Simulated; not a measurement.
# Nd3In3Ni3, PBEsol +U: a self-consistent calculation at fixed positions

Program: an electronic-structure code (development build), plane waves with its own PAW datasets. The cell is a known structure type with other elements put in, at an estimated volume. It was generated, and needn't be a real material.

## Input

Lengths are in Å, energies in eV and positions fractional. Keys for the starting density, mixing and convergence are left out.

```yaml
crystal:
  lattice:
    - [3.67680907, 6.36841822, 0.0]
    - [-3.67680907, 6.36841822, 0.0]
    - [0.0, 0.0, 4.54276389]
  atoms:
    - { symbol: Nd, position: [0.56823, 0.43177, 0.0], spin: -6.76 }
    - { symbol: Nd, position: [0.43177, 0.0, 0.0], spin: -6.76 }
    - { symbol: Nd, position: [0.0, 0.56823, 0.0], spin: -6.76 }
    - { symbol: In, position: [0.0, 0.0, 0.0], spin: 0.6 }
    - { symbol: Ni, position: [0.2428, 0.7572, 0.5], spin: 1.32 }
    - { symbol: Ni, position: [0.7572, 0.0, 0.5], spin: -1.32 }
    - { symbol: Ni, position: [0.0, 0.2428, 0.5], spin: 1.32 }
    - { symbol: In, position: [0.3333, 0.3334, 0.5], spin: 0.6 }
    - { symbol: In, position: [0.6667, 0.6666, 0.5], spin: 0.6 }
kpoints:
  mp_grid: { grid: [3, 3, 4], shift: [0.0, 0.0, 0.5] }
magnetization:
  spin_polarized: true
scf:
  occupations: { method: gaussian, width: 0.1076 }
  lower_state_search: "off"
hamiltonian:
  pseudopotentials: { kind: paw }
  xc: pbesol
  hubbard:
    projectors: all-electron-ortho-atomic
    sites:
      - { species: Nd, l: f, u_eff: 4.09 }
      - { species: Ni, l: d, u_eff: 2.75 }
basis:
  ecutwfc: 420
```

## Result

- Free energy: -55692.9429 eV per cell, -6188.1048 eV per atom (its zero depends on the PAW datasets)
- Valence electrons: 135
- Spin: collinear
- Total spin moment of the cell: about -10.1 μB

Electrons near each atom are the smooth valence density's integral over a sphere (radii in Å: Nd 1.40, In 1.40, Ni 1.38). The spheres may overlap, only waves up to 11 Å⁻¹ are summed, and the values aren't ionic charges. The spin moments are the program's own, from other spheres that don't overlap.

| Atom | Electrons | Spin moment, μB |
|---|---|---|
| Nd 1 | 11.45 | -3.12 |
| Nd 2 | 11.45 | -3.12 |
| Nd 3 | 11.45 | -3.12 |
| In 4 | 11.45 | -0.03 |
| Ni 5 | 17.30 | 0.03 |
| Ni 6 | 17.30 | 0.03 |
| Ni 7 | 17.30 | 0.03 |
| In 8 | 11.63 | -0.03 |
| In 9 | 11.63 | -0.03 |

Long-wave Fourier components of the smooth valence density, as its integral over the cell times exp(-iG·r), in electrons:

| h k l | d, Å | Re | Im |
|---|---|---|---|
| 0 1 0 | 6.368 | 8.94 | 0.00 |
| 1 0 0 | 6.368 | 8.95 | 0.00 |
| 1 1 0 | 6.368 | 8.95 | 0.00 |
| 0 0 1 | 4.543 | -28.8 | 0.00 |
| 0 1 1 | 3.698 | -5.15 | 0.00 |
| 0 1 -1 | 3.698 | -5.15 | 0.00 |
| 1 0 1 | 3.698 | -5.16 | 0.00 |
| 1 0 -1 | 3.698 | -5.16 | 0.00 |
| 1 1 1 | 3.698 | -5.16 | 0.00 |
| 1 1 -1 | 3.698 | -5.16 | 0.00 |
| 1 2 0 | 3.677 | 3.76 | 15.6 |
| 1 -1 0 | 3.677 | 3.76 | 15.6 |
| 2 1 0 | 3.677 | 3.76 | -15.6 |
| 0 2 0 | 3.184 | 2.03 | 0.00 |

This state isn't known to be the ground state. An open f shell has many self-consistent states, and a run often ends in a higher one.
